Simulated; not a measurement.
# Tl2Cl2Ge2Ru2Yb, PBE: a self-consistent calculation at fixed positions

Program: an electronic-structure code (development build), plane waves with its own PAW datasets. The cell is a stack of two films. It was generated, and needn't be a real material.

## Input

Lengths are in Å, energies in eV and positions fractional. Keys for the starting density, mixing and convergence are left out.

```yaml
crystal:
  lattice:
    - [4.009639, -0.013805, 0.021517]
    - [-0.013805, 4.088785, 0.024435]
    - [0.070783, 0.080384, 13.128222]
  atoms:
    - { symbol: Tl, position: [0.380456, 0.995121, 0.206157] }
    - { symbol: Tl, position: [0.388406, 0.982312, 0.478095] }
    - { symbol: Cl, position: [0.88844, 0.477934, 0.067716] }
    - { symbol: Cl, position: [0.87314, 0.48637, 0.339352] }
    - { symbol: Ge, position: [0.784017, 0.924125, 0.716286] }
    - { symbol: Ge, position: [0.262261, 0.433171, 0.921331] }
    - { symbol: Ru, position: [0.290219, 0.90871, 0.823689] }
    - { symbol: Ru, position: [0.790279, 0.419239, 0.820893] }
    - { symbol: Yb, position: [0.28753, 0.423461, 0.620405] }
kpoints:
  mp_grid: { grid: [5, 5, 2], shift: [0.0, 0.0, 0.0] }
magnetization:
  spin_polarized: false
scf:
  occupations: { method: fermi_dirac }
  lower_state_search: "off"
hamiltonian:
  pseudopotentials: { kind: paw }
  xc: pbe
basis:
  ecutwfc: 420
```

## Result

- Free energy: -59191.8108 eV per cell, -6576.8679 eV per atom (its zero depends on the PAW datasets)
- Energy extrapolated to zero smearing: -59191.6886 eV per cell
- Valence electrons: 124
- k-points at the start of the run: 26
- Spin: not polarised

Electrons near each atom are the smooth valence density's integral over a sphere (radii in Å: Tl 1.40, Cl 1.28, Ge 1.40, Ru 1.40, Yb 1.40). The spheres may overlap, only waves up to 11 Å⁻¹ are summed, and the values aren't ionic charges.

| Atom | Electrons |
|---|---|
| Tl 1 | 11.11 |
| Tl 2 | 11.30 |
| Cl 3 | 6.18 |
| Cl 4 | 6.14 |
| Ge 5 | 13.34 |
| Ge 6 | 13.35 |
| Ru 7 | 15.33 |
| Ru 8 | 15.34 |
| Yb 9 | 22.15 |

Long-wave Fourier components of the smooth valence density, as its integral over the cell times exp(-iG·r), in electrons:

| h k l | d, Å | Re | Im |
|---|---|---|---|
| 0 0 1 | 13.127 | -0.60 | 41.6 |
| 0 0 2 | 6.564 | -18.4 | 4.41 |
| 0 0 3 | 4.376 | -12.8 | 9.07 |
| 0 1 0 | 4.088 | -9.31 | -7.32 |
| 1 0 0 | 4.009 | -9.02 | -23.7 |
| 0 1 1 | 3.917 | -4.36 | -10.1 |
| 0 1 -1 | 3.890 | -8.96 | 11.0 |
| 1 0 1 | 3.846 | 12.9 | 7.64 |
| 1 0 -1 | 3.823 | 3.44 | 4.48 |
| 0 1 2 | 3.489 | -17.6 | -5.90 |
| 0 1 -2 | 3.451 | -10.5 | -8.02 |
| 1 0 2 | 3.438 | -9.09 | -11.9 |
| 1 0 -2 | 3.405 | 3.35 | -20.0 |
| 0 0 4 | 3.282 | -12.7 | -1.67 |

This state isn't known to be the ground state.
